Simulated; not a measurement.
# Os8Sb16, a composed functional: a self-consistent calculation at fixed positions

Program: an electronic-structure code (development build), plane waves with its own PAW datasets. The cell is strained, with displaced atoms. It was generated, and needn't be a real material.

## Input

Lengths are in Å, energies in eV and positions fractional. Keys for the starting density, mixing and convergence are left out.

```yaml
crystal:
  lattice:
    - [11.997162, -0.062366, -0.065272]
    - [-0.035099, 6.768549, -0.005277]
    - [-0.035276, -0.005067, 6.476759]
  atoms:
    - { symbol: Os, position: [0.985176, 0.995744, 0.021692] }
    - { symbol: Os, position: [0.993325, 0.017441, 0.4706] }
    - { symbol: Os, position: [0.496621, 0.999526, 0.993234] }
    - { symbol: Os, position: [0.497622, 0.010129, 0.528085] }
    - { symbol: Os, position: [0.244639, 0.518625, 0.259066] }
    - { symbol: Os, position: [0.25403, 0.507309, 0.743321] }
    - { symbol: Os, position: [0.743257, 0.487462, 0.267646] }
    - { symbol: Os, position: [0.742583, 0.507131, 0.745327] }
    - { symbol: Sb, position: [0.082833, 0.344502, 0.002855] }
    - { symbol: Sb, position: [0.100207, 0.346757, 0.51223] }
    - { symbol: Sb, position: [0.59044, 0.337557, 0.987135] }
    - { symbol: Sb, position: [0.592845, 0.364164, 0.519604] }
    - { symbol: Sb, position: [0.407216, 0.643525, 0.993017] }
    - { symbol: Sb, position: [0.402086, 0.650822, 0.507773] }
    - { symbol: Sb, position: [0.907005, 0.638231, 0.980972] }
    - { symbol: Sb, position: [0.896543, 0.646882, 0.518256] }
    - { symbol: Sb, position: [0.338002, 0.151595, 0.287763] }
    - { symbol: Sb, position: [0.338261, 0.150319, 0.752696] }
    - { symbol: Sb, position: [0.842492, 0.151766, 0.242181] }
    - { symbol: Sb, position: [0.845788, 0.15513, 0.760013] }
    - { symbol: Sb, position: [0.140243, 0.867641, 0.225304] }
    - { symbol: Sb, position: [0.158534, 0.860399, 0.735337] }
    - { symbol: Sb, position: [0.658046, 0.85984, 0.262986] }
    - { symbol: Sb, position: [0.644388, 0.84012, 0.755262] }
kpoints:
  mp_grid: { grid: [2, 3, 3], shift: [0.5, 0.0, 0.5] }
magnetization:
  spin_polarized: false
scf:
  occupations: { method: fermi_dirac, width: 0.0333 }
  lower_state_search: "off"
hamiltonian:
  pseudopotentials: { kind: paw }
  xc: { exchange: b88, correlation: none }
basis:
  ecutwfc: 420
```

## Result

- Free energy: -193241.4129 eV per cell, -8051.7255 eV per atom (its zero depends on the PAW datasets)
- Energy extrapolated to zero smearing: -193241.4045 eV per cell
- Valence electrons: 368
- k-points at the start of the run: 9
- Spin: not polarised

Electrons near each atom are the smooth valence density's integral over a sphere (radii in Å: Os 1.40, Sb 1.40). The spheres may overlap, only waves up to 11 Å⁻¹ are summed, and the values aren't ionic charges.

| Atom | Electrons |
|---|---|
| Os 1 | 15.21 |
| Os 2 | 15.03 |
| Os 3 | 14.98 |
| Os 4 | 15.03 |
| Os 5 | 14.88 |
| Os 6 | 15.05 |
| Os 7 | 14.92 |
| Os 8 | 15.17 |
| Sb 9 | 13.20 |
| Sb 10 | 13.32 |
| Sb 11 | 13.30 |
| Sb 12 | 13.41 |
| Sb 13 | 13.29 |
| Sb 14 | 13.36 |
| Sb 15 | 13.28 |
| Sb 16 | 13.29 |
| Sb 17 | 13.19 |
| Sb 18 | 13.35 |
| Sb 19 | 13.48 |
| Sb 20 | 13.25 |
| Sb 21 | 13.40 |
| Sb 22 | 13.17 |
| Sb 23 | 13.19 |
| Sb 24 | 13.36 |

Long-wave Fourier components of the smooth valence density, as its integral over the cell times exp(-iG·r), in electrons:

| h k l | d, Å | Re | Im |
|---|---|---|---|
| 1 0 0 | 11.996 | -0.51 | 1.61 |
| 0 1 0 | 6.768 | 0.42 | -3.39 |
| 0 0 1 | 6.476 | -4.22 | 6.74 |
| 2 0 0 | 5.998 | 1.36 | 1.62 |
| 1 -1 0 | 5.921 | 1.75 | 1.32 |
| 1 1 0 | 5.869 | 3.72 | -4.13 |
| 1 0 -1 | 5.725 | 3.64 | 13.4 |
| 1 0 1 | 5.673 | 4.10 | -7.15 |
| 0 1 -1 | 4.683 | 5.76 | 8.65 |
| 0 1 1 | 4.676 | 1.35 | -5.47 |
| 2 -1 0 | 4.512 | 57.3 | 3.25 |
| 2 1 0 | 4.466 | 57.3 | -0.18 |
| 2 0 -1 | 4.425 | 10.8 | -0.17 |
| 1 -1 -1 | 4.379 | -8.42 | 6.96 |

This state isn't known to be the ground state.
